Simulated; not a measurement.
# SbRhMn, PBEsol: a self-consistent calculation at fixed positions

Program: an electronic-structure code (development build), plane waves with its own PAW datasets. The cell matches entry 1538780 of the Crystallography Open Database, at 0.989 times its volume per atom.

## Input

Lengths are in Å, energies in eV and positions fractional. Keys for the starting density, mixing and convergence are left out.

```yaml
crystal:
  lattice:
    - [0.0, 3.06141, 3.06141]
    - [3.06141, 0.0, 3.06141]
    - [3.06141, 3.06141, 0.0]
  atoms:
    - { symbol: Sb, position: [0.0, 0.0, 0.0] }
    - { symbol: Rh, position: [0.25, 0.25, 0.25] }
    - { symbol: Mn, position: [0.5, 0.5, 0.5] }
kpoints:
  mp_grid: { grid: [5, 5, 5], shift: [0.0, 0.0, 0.0] }
magnetization:
  spin_polarized: false
scf:
  occupations: { method: fermi_dirac, width: 0.0135 }
  lower_state_search: "off"
hamiltonian:
  pseudopotentials: { kind: paw }
  xc: pbesol
basis:
  ecutwfc: 420
```

## Result

- Free energy: -16614.5563 eV per cell, -5538.1854 eV per atom (its zero depends on the PAW datasets)
- Energy extrapolated to zero smearing: -16614.5516 eV per cell
- Valence electrons: 47
- k-points at the start of the run: 10
- Spin: not polarised

Electrons near each atom are the smooth valence density's integral over a sphere (radii in Å: Sb 1.40, Rh 1.40, Mn 1.40). The spheres may overlap, only waves up to 11 Å⁻¹ are summed, and the values aren't ionic charges.

| Atom | Electrons |
|---|---|
| Sb 1 | 13.20 |
| Rh 2 | 16.45 |
| Mn 3 | 14.26 |

Long-wave Fourier components of the smooth valence density, as its integral over the cell times exp(-iG·r), in electrons:

| h k l | d, Å | Re | Im |
|---|---|---|---|
| 0 0 1 | 3.535 | -1.36 | -12.1 |
| 0 1 0 | 3.535 | -1.36 | -12.1 |
| 1 0 0 | 3.535 | -1.36 | -12.1 |
| 1 1 1 | 3.535 | -1.36 | 12.1 |
| 0 1 1 | 3.061 | 8.61 | 0.00 |
| 1 0 1 | 3.061 | 8.61 | 0.00 |
| 1 1 0 | 3.061 | 8.61 | 0.00 |
| 0 1 -1 | 2.165 | 21.9 | 0.00 |
| 1 0 -1 | 2.165 | 21.9 | 0.00 |
| 1 1 2 | 2.165 | 21.9 | 0.00 |
| 1 2 1 | 2.165 | 21.9 | 0.00 |
| 1 -1 0 | 2.165 | 21.9 | 0.00 |
| 2 1 1 | 2.165 | 21.9 | 0.00 |
| 0 1 2 | 1.846 | -1.60 | 5.72 |

This state isn't known to be the ground state.
